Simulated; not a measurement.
# Cl4Bi2Cu2S2, PBE: a self-consistent calculation at fixed positions

Program: an electronic-structure code (development build), plane waves with its own PAW datasets. The cell is a known structure type with other elements put in, at an estimated volume. It was generated, and needn't be a real material.

## Input

Lengths are in Å, energies in eV and positions fractional. Keys for the starting density, mixing and convergence are left out.

```yaml
crystal:
  lattice:
    - [3.959788, 0.0, 0.0]
    - [1.979894, -6.836642, 0.0]
    - [0.0, 0.0, -8.799085]
  atoms:
    - { symbol: Cl, position: [0.34378, 0.31244, 0.43785] }
    - { symbol: Cl, position: [0.65622, 0.68756, 0.93785] }
    - { symbol: Cl, position: [0.65622, 0.68756, 0.56215] }
    - { symbol: Cl, position: [0.34378, 0.31244, 0.06215] }
    - { symbol: Bi, position: [0.29152, 0.41696, 0.75] }
    - { symbol: Bi, position: [0.70848, 0.58304, 0.25] }
    - { symbol: Cu, position: [0.0, 0.0, 0.5] }
    - { symbol: Cu, position: [0.0, 0.0, 0.0] }
    - { symbol: S, position: [0.91903, 0.16194, 0.75] }
    - { symbol: S, position: [0.08097, 0.83806, 0.25] }
kpoints:
  mp_grid: { grid: [5, 3, 2], shift: [0.0, 0.0, 0.0] }
magnetization:
  spin_polarized: false
scf:
  occupations: { method: methfessel_paxton, width: 0.0898 }
  lower_state_search: "off"
hamiltonian:
  pseudopotentials: { kind: paw }
  xc: pbe
basis:
  ecutwfc: 420
```

## Result

- Free energy: -44170.7667 eV per cell, -4417.0767 eV per atom (its zero depends on the PAW datasets)
- Energy extrapolated to zero smearing: -44170.7667 eV per cell
- Valence electrons: 108
- k-points at the start of the run: 16
- Spin: not polarised

Electrons near each atom are the smooth valence density's integral over a sphere (radii in Å: Cl 1.28, Bi 1.40, Cu 1.40, S 1.32). The spheres may overlap, only waves up to 11 Å⁻¹ are summed, and the values aren't ionic charges.

| Atom | Electrons |
|---|---|
| Cl 1 | 6.17 |
| Cl 2 | 6.17 |
| Cl 3 | 6.17 |
| Cl 4 | 6.17 |
| Bi 5 | 12.57 |
| Bi 6 | 12.57 |
| Cu 7 | 18.09 |
| Cu 8 | 18.09 |
| S 9 | 5.33 |
| S 10 | 5.33 |

Long-wave Fourier components of the smooth valence density, as its integral over the cell times exp(-iG·r), in electrons:

| h k l | d, Å | Re | Im |
|---|---|---|---|
| 0 1 0 | 6.837 | 9.56 | 0.00 |
| 0 1 1 | 5.399 | 11.6 | 0.00 |
| 0 1 -1 | 5.399 | -11.6 | 0.00 |
| 0 0 2 | 4.399 | 18.4 | 0.00 |
| 1 0 0 | 3.804 | 23.0 | 0.00 |
| 1 1 0 | 3.804 | 23.0 | 0.00 |
| 0 1 2 | 3.700 | 39.3 | 0.00 |
| 0 1 -2 | 3.700 | 39.3 | 0.00 |
| 1 0 1 | 3.491 | 8.81 | 0.00 |
| 1 0 -1 | 3.491 | -8.81 | 0.00 |
| 1 1 1 | 3.491 | -8.81 | 0.00 |
| 1 1 -1 | 3.491 | 8.81 | 0.00 |
| 0 2 0 | 3.418 | 25.0 | 0.00 |
| 0 2 1 | 3.186 | -5.13 | 0.00 |

This state isn't known to be the ground state.
